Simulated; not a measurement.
# HgSnCu2S4, PBE +U: a self-consistent calculation at fixed positions

Program: an electronic-structure code (development build), plane waves with its own PAW datasets. The cell is strained, with displaced atoms. It was generated, and needn't be a real material.

## Input

Lengths are in Å, energies in eV and positions fractional. Keys for the starting density, mixing and convergence are left out.

```yaml
crystal:
  lattice:
    - [-0.009735, 5.379091, -0.121246]
    - [5.604912, -0.009735, -0.077935]
    - [2.873432, 2.802669, -5.387217]
  atoms:
    - { symbol: Hg, position: [0.945909, 0.980379, 0.033209] }
    - { symbol: Sn, position: [0.540581, 0.476319, 0.001537] }
    - { symbol: Cu, position: [0.247412, 0.80486, 0.476164] }
    - { symbol: Cu, position: [0.745508, 0.178833, 0.54029] }
    - { symbol: S, position: [0.702285, 0.604848, 0.245729] }
    - { symbol: S, position: [0.349158, 0.859623, 0.776425] }
    - { symbol: S, position: [0.097825, 0.08865, 0.293435] }
    - { symbol: S, position: [0.830003, 0.379359, 0.776415] }
kpoints:
  mp_grid: { grid: [4, 4, 4], shift: [0.0, 0.0, 0.5] }
magnetization:
  spin_polarized: true
scf:
  occupations: { method: methfessel_paxton, width: 0.1118 }
hamiltonian:
  pseudopotentials: { kind: paw }
  xc: pbe
  hubbard:
    projectors: all-electron-ortho-atomic
    sites: [{ species: Cu, l: d, u_eff: 1.43 }]
basis:
  ecutwfc: 420
```

## Result

- Free energy: -36691.8616 eV per cell, -4586.4827 eV per atom (its zero depends on the PAW datasets)
- Energy extrapolated to zero smearing: -36691.8616 eV per cell
- Valence electrons: 96
- k-points at the start of the run: 32
- Spin: collinear, with every site's spin moment under 0.01 μB

Electrons near each atom are the smooth valence density's integral over a sphere (radii in Å: Hg 1.40, Sn 1.40, Cu 1.40, S 1.32). The spheres may overlap, only waves up to 11 Å⁻¹ are summed, and the values aren't ionic charges.

| Atom | Electrons |
|---|---|
| Hg 1 | 19.20 |
| Sn 2 | 12.81 |
| Cu 3 | 18.80 |
| Cu 4 | 18.85 |
| S 5 | 5.99 |
| S 6 | 5.49 |
| S 7 | 5.81 |
| S 8 | 6.01 |

Long-wave Fourier components of the smooth valence density, as its integral over the cell times exp(-iG·r), in electrons:

| h k l | d, Å | Re | Im |
|---|---|---|---|
| 0 0 1 | 5.282 | -5.59 | -1.84 |
| 0 1 1 | 5.009 | -2.19 | -2.65 |
| 0 1 0 | 4.893 | 18.4 | 1.84 |
| 1 0 1 | 4.880 | -0.48 | 3.39 |
| 1 0 0 | 4.706 | 6.40 | 9.99 |
| 1 -1 0 | 3.888 | -6.85 | -3.51 |
| 1 1 1 | 3.870 | -7.36 | 3.32 |
| 1 1 2 | 3.202 | 53.3 | 10.3 |
| 1 -1 1 | 3.150 | 42.9 | -16.1 |
| 1 -1 -1 | 3.112 | 47.4 | 13.0 |
| 1 1 0 | 3.047 | 47.8 | -3.51 |
| 0 1 2 | 3.020 | 4.99 | -4.18 |
| 1 0 2 | 3.008 | 16.0 | 0.02 |
| 0 1 -1 | 2.944 | -13.3 | 1.85 |

This state isn't known to be the ground state.
